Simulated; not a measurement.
# Cs2Se6Sb2O2, PBE with spin-orbit coupling: a self-consistent calculation at fixed positions

Program: an electronic-structure code (development build), plane waves with its own PAW datasets. The cell is a known structure type with other elements put in, then strained and with its atoms displaced. It was generated, and needn't be a real material.

## Input

Lengths are in Å, energies in eV and positions fractional. Keys for the starting density, mixing and convergence are left out.

```yaml
crystal:
  lattice:
    - [4.223595, -8.7e-05, -0.093679]
    - [2.111963, -7.888533, -0.01799]
    - [0.247397, 0.040074, -11.045593]
  atoms:
    - { symbol: Cs, position: [0.749923, 0.522696, 0.750792] }
    - { symbol: Cs, position: [0.213552, 0.481786, 0.256432] }
    - { symbol: Se, position: [0.06133, 0.871916, 0.712112] }
    - { symbol: Se, position: [0.978966, 0.120385, 0.282564] }
    - { symbol: Sb, position: [0.00983, 0.014943, 0.008612] }
    - { symbol: Sb, position: [0.00613, 0.975655, 0.478825] }
    - { symbol: Se, position: [0.338281, 0.224165, 0.943292] }
    - { symbol: Se, position: [0.638883, 0.740097, 0.433254] }
    - { symbol: Se, position: [0.662751, 0.757781, 0.071099] }
    - { symbol: Se, position: [0.341808, 0.191386, 0.546689] }
    - { symbol: O, position: [0.374315, 0.111358, 0.743152] }
    - { symbol: O, position: [0.579962, 0.921222, 0.251038] }
kpoints:
  mp_grid: { grid: [5, 3, 2], shift: [0.0, 0.5, 0.0] }
magnetization:
  noncollinear: true
  spin_orbit: true
scf:
  occupations: { method: fermi_dirac, width: 0.0525 }
hamiltonian:
  pseudopotentials: { kind: paw_fr }
  xc: pbe
basis:
  ecutwfc: 420
```

## Result

- Free energy: -58269.5154 eV per cell, -4855.7930 eV per atom (its zero depends on the PAW datasets)
- Energy extrapolated to zero smearing: -58269.4671 eV per cell
- Valence electrons: 156
- k-points at the start of the run: 16
- Spin: spinor wavefunctions, with every site's spin moment under 0.01 μB

Electrons near each atom are the smooth valence density's integral over a sphere (radii in Å: Cs 1.40, Se 1.40, Sb 1.40, O 0.95). The spheres may overlap, only waves up to 11 Å⁻¹ are summed, and the values aren't ionic charges.

| Atom | Electrons |
|---|---|
| Cs 1 | 6.68 |
| Cs 2 | 6.70 |
| Se 3 | 14.76 |
| Se 4 | 14.89 |
| Sb 5 | 12.84 |
| Sb 6 | 13.03 |
| Se 7 | 14.90 |
| Se 8 | 14.81 |
| Se 9 | 14.76 |
| Se 10 | 14.83 |
| O 11 | 5.28 |
| O 12 | 5.28 |

Long-wave Fourier components of the smooth valence density, as its integral over the cell times exp(-iG·r), in electrons:

| h k l | d, Å | Re | Im |
|---|---|---|---|
| 0 0 1 | 11.037 | -7.75 | -5.87 |
| 0 1 0 | 7.888 | 50.7 | 1.77 |
| 0 1 -1 | 6.440 | -11.6 | -2.97 |
| 0 1 1 | 6.396 | 0.29 | -5.18 |
| 0 0 2 | 5.519 | 15.8 | 2.09 |
| 0 1 -2 | 4.537 | 2.81 | -0.09 |
| 0 1 2 | 4.506 | 21.7 | -3.60 |
| 1 1 0 | 4.077 | -13.8 | -10.7 |
| 1 0 0 | 4.077 | 10.5 | -6.09 |
| 0 2 0 | 3.944 | -13.2 | -12.5 |
| 1 0 1 | 3.881 | 15.1 | 0.57 |
| 1 1 1 | 3.877 | -16.5 | 2.80 |
| 1 1 -1 | 3.775 | 6.26 | 0.88 |
| 1 0 -1 | 3.770 | -21.5 | 2.84 |

A later search on this cell and these settings reached a state 5.9 meV per atom lower, so the state above isn't the ground state.
